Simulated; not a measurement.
# Cl6Ga2, a composed functional: a self-consistent calculation at fixed positions

Program: an electronic-structure code (development build), plane waves with its own PAW datasets. The cell is a known structure type with other elements put in, then strained and with its atoms displaced. It was generated, and needn't be a real material.

## Input

Lengths are in Å, energies in eV and positions fractional. Keys for the starting density, mixing and convergence are left out.

```yaml
crystal:
  lattice:
    - [3.028364, 5.343574, -0.008221]
    - [-3.088473, 5.378278, -0.018715]
    - [0.011305, -0.016754, 6.644995]
  atoms:
    - { symbol: Cl, position: [0.039666, 0.340026, 0.265659] }
    - { symbol: Cl, position: [0.670405, 0.371644, 0.744931] }
    - { symbol: Cl, position: [0.618285, 0.036952, 0.239132] }
    - { symbol: Cl, position: [0.94473, 0.67405, 0.744787] }
    - { symbol: Cl, position: [0.335829, 0.625239, 0.240799] }
    - { symbol: Cl, position: [0.384662, 0.939945, 0.739909] }
    - { symbol: Ga, position: [0.341514, 0.336665, 0.246837] }
    - { symbol: Ga, position: [0.670484, 0.643984, 0.757042] }
kpoints:
  mp_grid: { grid: [4, 4, 3], shift: [0.5, 0.5, 0.5] }
magnetization:
  spin_polarized: false
scf:
  occupations: { method: fermi_dirac }
  lower_state_search: "off"
hamiltonian:
  pseudopotentials: { kind: paw }
  xc: { exchange: r2scan, correlation: pbe }
basis:
  ecutwfc: 500
```

## Result

- Free energy: -14080.5965 eV per cell, -1760.0746 eV per atom (its zero depends on the PAW datasets)
- Energy extrapolated to zero smearing: -14080.5965 eV per cell
- Valence electrons: 68
- k-points at the start of the run: 24
- Spin: not polarised

Electrons near each atom are the smooth valence density's integral over a sphere (radii in Å: Cl 1.28, Ga 1.40). The spheres may overlap, only waves up to 11 Å⁻¹ are summed, and the values aren't ionic charges.

| Atom | Electrons |
|---|---|
| Cl 1 | 6.59 |
| Cl 2 | 6.92 |
| Cl 3 | 6.72 |
| Cl 4 | 6.69 |
| Cl 5 | 6.70 |
| Cl 6 | 6.70 |
| Ga 7 | 14.61 |
| Ga 8 | 15.00 |

Long-wave Fourier components of the smooth valence density, as its integral over the cell times exp(-iG·r), in electrons:

| h k l | d, Å | Re | Im |
|---|---|---|---|
| 0 0 1 | 6.645 | 0.13 | 0.04 |
| 1 1 0 | 5.361 | -12.3 | -0.74 |
| 0 1 0 | 5.339 | -15.4 | 0.21 |
| 1 0 0 | 5.287 | -14.5 | 1.13 |
| 1 1 -1 | 4.183 | -22.8 | -0.21 |
| 0 1 -1 | 4.173 | 21.4 | 1.35 |
| 1 1 1 | 4.162 | 23.4 | 1.57 |
| 0 1 1 | 4.151 | -21.6 | -0.27 |
| 1 0 1 | 4.138 | -23.6 | 0.97 |
| 1 0 -1 | 4.136 | 21.6 | -0.29 |
| 0 0 2 | 3.322 | -43.1 | -0.79 |
| 1 2 0 | 3.101 | 8.20 | 1.34 |
| 2 1 0 | 3.071 | 8.08 | -0.62 |
| 1 -1 0 | 3.058 | 7.79 | -1.32 |

This state isn't known to be the ground state.
